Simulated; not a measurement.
# Sr3As3MoLi4, PBE: a self-consistent calculation at fixed positions

Program: an electronic-structure code (development build), plane waves with its own PAW datasets. The cell is a crystal's, with a point defect. It was generated, and needn't be a real material.

## Input

Lengths are in Å, energies in eV and positions fractional. Keys for the starting density, mixing and convergence are left out.

```yaml
crystal:
  lattice:
    - [0.079955, 4.680294, -0.017129]
    - [-0.028451, -0.026325, 7.171136]
    - [7.574685, 2.483073, -3.624177]
  atoms:
    - { symbol: Sr, position: [0.484664, 0.033102, 0.02908] }
    - { symbol: As, position: [0.974838, 0.301146, 0.009255] }
    - { symbol: As, position: [0.999962, 0.709825, 0.003923] }
    - { symbol: Mo, position: [0.25284, 0.24727, 0.460804] }
    - { symbol: As, position: [0.756786, 0.771952, 0.551751] }
    - { symbol: Sr, position: [0.299263, 0.616985, 0.27132] }
    - { symbol: Sr, position: [0.599357, 0.39888, 0.727235] }
    - { symbol: Li, position: [0.783464, 0.326004, 0.389574] }
    - { symbol: Li, position: [0.192766, 0.995856, 0.617496] }
    - { symbol: Li, position: [0.815673, 0.006699, 0.344951] }
    - { symbol: Li, position: [0.225218, 0.58138, 0.604387] }
kpoints:
  mp_grid: { grid: [4, 3, 3], shift: [0.5, 0.0, 0.5] }
magnetization:
  spin_polarized: false
scf:
  occupations: { method: methfessel_paxton, width: 0.0135 }
  lower_state_search: "off"
hamiltonian:
  pseudopotentials: { kind: paw }
  xc: pbe
basis:
  ecutwfc: 420
```

## Result

- Free energy: -30975.2884 eV per cell, -2815.9353 eV per atom (its zero depends on the PAW datasets)
- Energy extrapolated to zero smearing: -30975.2881 eV per cell
- Valence electrons: 101
- k-points at the start of the run: 18
- Spin: not polarised

Electrons near each atom are the smooth valence density's integral over a sphere (radii in Å: Sr 1.40, As 1.40, Mo 1.40, Li 1.40). The spheres may overlap, only waves up to 11 Å⁻¹ are summed, and the values aren't ionic charges.

| Atom | Electrons |
|---|---|
| Sr 1 | 8.07 |
| As 2 | 13.90 |
| As 3 | 13.89 |
| Mo 4 | 12.67 |
| As 5 | 13.98 |
| Sr 6 | 8.10 |
| Sr 7 | 8.13 |
| Li 8 | 3.05 |
| Li 9 | 2.72 |
| Li 10 | 2.82 |
| Li 11 | 3.15 |

Long-wave Fourier components of the smooth valence density, as its integral over the cell times exp(-iG·r), in electrons:

| h k l | d, Å | Re | Im |
|---|---|---|---|
| 0 0 1 | 7.517 | 0.67 | -1.86 |
| 0 1 -1 | 6.492 | -0.53 | 0.53 |
| 0 1 0 | 6.453 | -8.56 | -0.58 |
| 1 0 1 | 4.511 | 6.22 | -2.69 |
| 1 0 0 | 4.424 | 13.3 | 0.68 |
| 0 1 -2 | 4.123 | -3.23 | 0.70 |
| 0 1 1 | 4.093 | -2.73 | -3.42 |
| 1 -1 1 | 3.931 | -20.5 | 3.57 |
| 1 1 0 | 3.905 | -16.7 | 6.33 |
| 0 0 2 | 3.759 | 35.0 | -6.59 |
| 0 2 -1 | 3.585 | 12.4 | -4.26 |
| 1 -1 2 | 3.532 | 0.14 | -3.98 |
| 1 1 1 | 3.501 | 7.46 | -2.35 |
| 1 0 2 | 3.480 | 28.3 | 3.88 |

This state isn't known to be the ground state.
